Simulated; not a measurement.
# S4HgIn2, PBE: a self-consistent calculation at fixed positions

Program: an electronic-structure code (development build), plane waves with its own PAW datasets. The cell is a known structure type with other elements put in, at an estimated volume. It was generated, and needn't be a real material.

## Input

Lengths are in Å, energies in eV and positions fractional. Keys for the starting density, mixing and convergence are left out.

```yaml
crystal:
  lattice:
    - [0.0, 5.535492, 0.0]
    - [5.535492, 0.0, 0.0]
    - [2.767746, 2.767746, -5.6661]
  atoms:
    - { symbol: S, position: [0.367, 0.407, 0.726] }
    - { symbol: S, position: [0.593, 0.093, 0.274] }
    - { symbol: S, position: [0.907, 0.867, 0.726] }
    - { symbol: S, position: [0.133, 0.633, 0.274] }
    - { symbol: Hg, position: [0.0, 0.0, 0.0] }
    - { symbol: In, position: [0.75, 0.25, 0.5] }
    - { symbol: In, position: [0.5, 0.5, 0.0] }
kpoints:
  mp_grid: { grid: [4, 4, 3], shift: [0.5, 0.5, 0.0] }
magnetization:
  spin_polarized: false
scf:
  occupations: { method: fermi_dirac }
  lower_state_search: "off"
hamiltonian:
  pseudopotentials: { kind: paw }
  xc: pbe
basis:
  ecutwfc: 420
```

## Result

- Free energy: -28620.3597 eV per cell, -4088.6228 eV per atom (its zero depends on the PAW datasets)
- Energy extrapolated to zero smearing: -28620.3597 eV per cell
- Valence electrons: 70
- k-points at the start of the run: 24
- Spin: not polarised

Electrons near each atom are the smooth valence density's integral over a sphere (radii in Å: S 1.32, Hg 1.40, In 1.40). The spheres may overlap, only waves up to 11 Å⁻¹ are summed, and the values aren't ionic charges.

| Atom | Electrons |
|---|---|
| S 1 | 5.34 |
| S 2 | 5.34 |
| S 3 | 5.34 |
| S 4 | 5.34 |
| Hg 5 | 18.68 |
| In 6 | 11.55 |
| In 7 | 11.50 |

Long-wave Fourier components of the smooth valence density, as the integral over the cell of the density times exp(-iG·r), in electrons:

| h k l | d, Å | Re | Im |
|---|---|---|---|
| 0 0 1 | 5.666 | 14.3 | 0.00 |
| 0 1 0 | 4.974 | 6.30 | -8.48 |
| 0 1 1 | 4.974 | 6.30 | 8.48 |
| 1 0 0 | 4.974 | 6.30 | 8.48 |
| 1 0 1 | 4.974 | 6.30 | -8.48 |
| 1 1 1 | 3.914 | 14.6 | 0.00 |
| 1 -1 0 | 3.914 | 14.6 | 0.00 |
| 1 1 0 | 3.220 | 29.2 | 11.6 |
| 1 1 2 | 3.220 | 29.2 | -11.6 |
| 1 -1 1 | 3.220 | 29.2 | 11.6 |
| 1 -1 -1 | 3.220 | 29.2 | -11.6 |
| 0 1 2 | 3.120 | 5.15 | -8.38 |
| 0 1 -1 | 3.120 | 5.15 | 8.38 |
| 1 0 2 | 3.120 | 5.15 | 8.38 |

This state isn't known to be the ground state.
